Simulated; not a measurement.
# Ga2CaAl2, PBE: a self-consistent calculation at fixed positions

Program: an electronic-structure code (development build), plane waves with its own PAW datasets. The cell is strained, with displaced atoms. It was generated, and needn't be a real material.

## Input

Lengths are in Å, energies in eV and positions fractional. Keys for the starting density, mixing and convergence are left out.

```yaml
crystal:
  lattice:
    - [-0.029753, 4.366886, -0.06532]
    - [4.299559, -0.029753, -0.052801]
    - [2.202879, 2.25266, -5.585441]
  atoms:
    - { symbol: Ga, position: [0.404103, 0.397617, 0.217853] }
    - { symbol: Ga, position: [0.593581, 0.585252, 0.778949] }
    - { symbol: Ca, position: [0.067547, 0.07, 0.961314] }
    - { symbol: Al, position: [0.695457, 0.234973, 0.505379] }
    - { symbol: Al, position: [0.273119, 0.758075, 0.511618] }
kpoints:
  mp_grid: { grid: [5, 5, 3], shift: [0.5, 0.5, 0.0] }
magnetization:
  spin_polarized: false
scf:
  occupations: { method: fermi_dirac }
  lower_state_search: "off"
hamiltonian:
  pseudopotentials: { kind: paw }
  xc: pbe
basis:
  ecutwfc: 420
```

## Result

- Free energy: -10458.9688 eV per cell, -2091.7938 eV per atom (its zero depends on the PAW datasets)
- Energy extrapolated to zero smearing: -10458.9364 eV per cell
- Valence electrons: 42
- k-points at the start of the run: 38
- Spin: not polarised

Electrons near each atom are the smooth valence density's integral over a sphere (radii in Å: Ga 1.40, Ca 1.40, Al 1.40). The spheres may overlap, only waves up to 11 Å⁻¹ are summed, and the values aren't ionic charges.

| Atom | Electrons |
|---|---|
| Ga 1 | 12.16 |
| Ga 2 | 12.28 |
| Ca 3 | 8.47 |
| Al 4 | 2.09 |
| Al 5 | 2.07 |

Long-wave Fourier components of the smooth valence density, as its integral over the cell times exp(-iG·r), in electrons:

| h k l | d, Å | Re | Im |
|---|---|---|---|
| 0 0 1 | 5.523 | 8.46 | 2.20 |
| 1 0 1 | 4.103 | -7.40 | -1.50 |
| 0 1 1 | 4.040 | -8.18 | -2.30 |
| 1 0 0 | 4.018 | -11.6 | -3.05 |
| 0 1 0 | 3.972 | -10.9 | -3.88 |
| 1 -1 0 | 3.085 | 23.0 | -0.87 |
| 1 1 1 | 3.041 | 21.5 | -2.08 |
| 1 0 2 | 2.858 | 15.0 | 0.59 |
| 0 1 2 | 2.831 | 15.3 | 0.97 |
| 1 0 -1 | 2.773 | 11.1 | -3.20 |
| 0 1 -1 | 2.763 | 10.7 | -2.98 |
| 0 0 2 | 2.762 | -11.0 | 2.05 |
| 1 1 2 | 2.709 | 5.17 | -1.86 |
| 1 -1 1 | 2.697 | 8.77 | 1.21 |

This state isn't known to be the ground state.
